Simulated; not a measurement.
# SnEu2I6Pd, PBE: a self-consistent calculation at fixed positions

Program: an electronic-structure code (development build), plane waves with its own PAW datasets. The cell is a crystal's, with a point defect. It was generated, and needn't be a real material.

## Input

Lengths are in Å, energies in eV and positions fractional. Keys for the starting density, mixing and convergence are left out.

```yaml
crystal:
  lattice:
    - [0.16811, 5.473611, 5.56492]
    - [5.79583, -0.040144, 5.773174]
    - [5.756963, 5.642998, -0.001277]
  atoms:
    - { symbol: Sn, position: [0.999218, 0.002434, 0.998658] }
    - { symbol: Eu, position: [0.251556, 0.250818, 0.244544] }
    - { symbol: Eu, position: [0.753302, 0.745233, 0.749639] }
    - { symbol: I, position: [0.753198, 0.244626, 0.249196] }
    - { symbol: I, position: [0.243808, 0.759364, 0.253198] }
    - { symbol: I, position: [0.248677, 0.761119, 0.746204] }
    - { symbol: I, position: [0.748892, 0.241774, 0.758461] }
    - { symbol: I, position: [0.248191, 0.24646, 0.748583] }
    - { symbol: I, position: [0.758541, 0.756782, 0.244011] }
    - { symbol: Pd, position: [0.523648, 0.508811, 0.590329] }
kpoints:
  mp_grid: { grid: [3, 3, 3], shift: [0.0, 0.0, 0.0] }
magnetization:
  spin_polarized: false
scf:
  occupations: { method: fermi_dirac }
  lower_state_search: "off"
hamiltonian:
  pseudopotentials: { kind: paw }
  xc: pbe
basis:
  ecutwfc: 420
```

## Result

- Free energy: -75596.7323 eV per cell, -7559.6732 eV per atom (its zero depends on the PAW datasets)
- Energy extrapolated to zero smearing: -75595.7500 eV per cell
- Valence electrons: 168
- k-points at the start of the run: 14
- Spin: not polarised

Electrons near each atom are the smooth valence density's integral over a sphere (radii in Å: Sn 1.40, Eu 1.40, I 1.40, Pd 1.40). The spheres may overlap, only waves up to 11 Å⁻¹ are summed, and the values aren't ionic charges.

| Atom | Electrons |
|---|---|
| Sn 1 | 12.46 |
| Eu 2 | 14.65 |
| Eu 3 | 14.65 |
| I 4 | 15.12 |
| I 5 | 15.13 |
| I 6 | 15.27 |
| I 7 | 15.38 |
| I 8 | 15.12 |
| I 9 | 15.15 |
| Pd 10 | 17.68 |

Long-wave Fourier components of the smooth valence density, as its integral over the cell times exp(-iG·r), in electrons:

| h k l | d, Å | Re | Im |
|---|---|---|---|
| 0 1 0 | 6.627 | -0.46 | 0.66 |
| 0 0 1 | 6.571 | -0.53 | 8.89 |
| 1 1 1 | 6.564 | 2.00 | 11.3 |
| 1 0 0 | 6.310 | -2.01 | 2.44 |
| 0 1 1 | 5.688 | 25.9 | -10.9 |
| 1 1 0 | 5.664 | 28.5 | -2.48 |
| 1 0 1 | 5.574 | 24.8 | -9.58 |
| 1 2 1 | 4.090 | 18.4 | -9.27 |
| 0 1 -1 | 4.050 | 21.1 | 5.73 |
| 1 1 2 | 4.030 | 11.9 | -11.2 |
| 1 0 -1 | 3.941 | 21.3 | 7.88 |
| 1 -1 0 | 3.934 | 22.6 | -3.00 |
| 2 1 1 | 3.900 | 17.0 | -10.8 |
| 1 2 0 | 3.476 | -0.85 | 3.14 |

This state isn't known to be the ground state.
